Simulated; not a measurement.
# Na, r2SCAN: a self-consistent calculation at fixed positions

Program: an electronic-structure code (development build), plane waves with its own PAW datasets. The system is an isolated atom, molecule or cluster in a periodic box.

## Input

Lengths are in Å, energies in eV and positions fractional. Keys for the starting density, mixing and convergence are left out.

```yaml
crystal:
  lattice:
    - [9.386794, 0.0, 0.0]
    - [0.0, 9.155172, 0.0]
    - [0.0, 0.0, 10.511985]
  atoms:
    - { symbol: Na, position: [0.484506, 0.929541, 0.499527] }
kpoints:
  mp_grid: { grid: [1, 1, 1], shift: [0.0, 0.0, 0.0] }
magnetization:
  spin_polarized: false
scf:
  occupations: { method: fermi_dirac }
  lower_state_search: "off"
hamiltonian:
  pseudopotentials: { kind: paw }
  xc: r2scan
basis:
  ecutwfc: 500
```

## Result

- Free energy: -1487.3868 eV per cell, -1487.3868 eV per atom (its zero depends on the PAW datasets)
- Energy extrapolated to zero smearing: -1487.3175 eV per cell
- Valence electrons: 9
- k-points at the start of the run: 1
- Spin: not polarised

Electrons near each atom are the smooth valence density's integral over a sphere (radii in Å: Na 1.40). The spheres may overlap, only waves up to 11 Å⁻¹ are summed, and the values aren't ionic charges.

| Atom | Electrons |
|---|---|
| Na 1 | 8.13 |

Long-wave Fourier components of the smooth valence density, as its integral over the cell times exp(-iG·r), in electrons:

| h k l | d, Å | Re | Im |
|---|---|---|---|
| 0 0 1 | 10.512 | -8.57 | -0.03 |
| 1 0 0 | 9.387 | -8.42 | -0.82 |
| 0 1 0 | 9.155 | 7.62 | 3.61 |
| 1 0 1 | 7.002 | 8.12 | 0.82 |
| 1 0 -1 | 7.002 | 8.12 | 0.77 |
| 0 1 1 | 6.904 | -7.34 | -3.51 |
| 0 1 -1 | 6.904 | -7.36 | -3.46 |
| 1 1 0 | 6.554 | -6.92 | -4.15 |
| 1 -1 0 | 6.554 | -7.59 | 2.73 |
| 1 1 1 | 5.562 | 6.71 | 4.05 |
| 1 1 -1 | 5.562 | 6.74 | 4.01 |
| 1 -1 1 | 5.562 | 7.38 | -2.63 |
| 1 -1 -1 | 5.562 | 7.37 | -2.68 |
| 0 0 2 | 5.256 | 7.77 | 0.05 |

This state isn't known to be the ground state.
